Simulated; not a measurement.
# CsCl, r2SCAN: a self-consistent calculation at fixed positions

Program: an electronic-structure code (development build), plane waves with its own PAW datasets. The cell matches entry 9009743 of the Crystallography Open Database, at 1.043 times its volume per atom.

## Input

Lengths are in Å, energies in eV and positions fractional. Keys for the starting density, mixing and convergence are left out.

```yaml
crystal:
  lattice:
    - [4.1735, 0.0, 0.0]
    - [0.0, 4.1735, 0.0]
    - [0.0, 0.0, 4.1735]
  atoms:
    - { symbol: Cs, position: [0.0, 0.0, 0.0] }
    - { symbol: Cl, position: [0.5, 0.5, 0.5] }
kpoints:
  mp_grid: { grid: [4, 4, 4], shift: [0.5, 0.5, 0.5] }
magnetization:
  spin_polarized: false
scf:
  occupations: { method: cold, width: 0.0215 }
  lower_state_search: "off"
hamiltonian:
  pseudopotentials: { kind: paw }
  xc: r2scan
basis:
  ecutwfc: 500
```

## Result

- Free energy: -6773.9367 eV per cell, -3386.9684 eV per atom (its zero depends on the PAW datasets)
- Energy extrapolated to zero smearing: -6773.9367 eV per cell
- Valence electrons: 16
- k-points at the start of the run: 4
- Spin: not polarised

Electrons near each atom are the smooth valence density's integral over a sphere (radii in Å: Cs 1.40, Cl 1.28). The spheres may overlap, only waves up to 11 Å⁻¹ are summed, and the values aren't ionic charges.

| Atom | Electrons |
|---|---|
| Cs 1 | 6.68 |
| Cl 2 | 6.21 |

Long-wave Fourier components of the smooth valence density, as its integral over the cell times exp(-iG·r), in electrons:

| h k l | d, Å | Re | Im |
|---|---|---|---|
| 0 0 1 | 4.173 | -0.21 | 0.00 |
| 0 1 0 | 4.173 | -0.21 | 0.00 |
| 1 0 0 | 4.173 | -0.21 | 0.00 |
| 0 1 1 | 2.951 | 6.35 | 0.00 |
| 0 1 -1 | 2.951 | 6.35 | 0.00 |
| 1 0 1 | 2.951 | 6.35 | 0.00 |
| 1 0 -1 | 2.951 | 6.35 | 0.00 |
| 1 1 0 | 2.951 | 6.35 | 0.00 |
| 1 -1 0 | 2.951 | 6.35 | 0.00 |
| 1 1 1 | 2.410 | -0.65 | 0.00 |
| 1 1 -1 | 2.410 | -0.65 | 0.00 |
| 1 -1 1 | 2.410 | -0.65 | 0.00 |
| 1 -1 -1 | 2.410 | -0.65 | 0.00 |
| 0 0 2 | 2.087 | 2.36 | 0.00 |

This state isn't known to be the ground state.
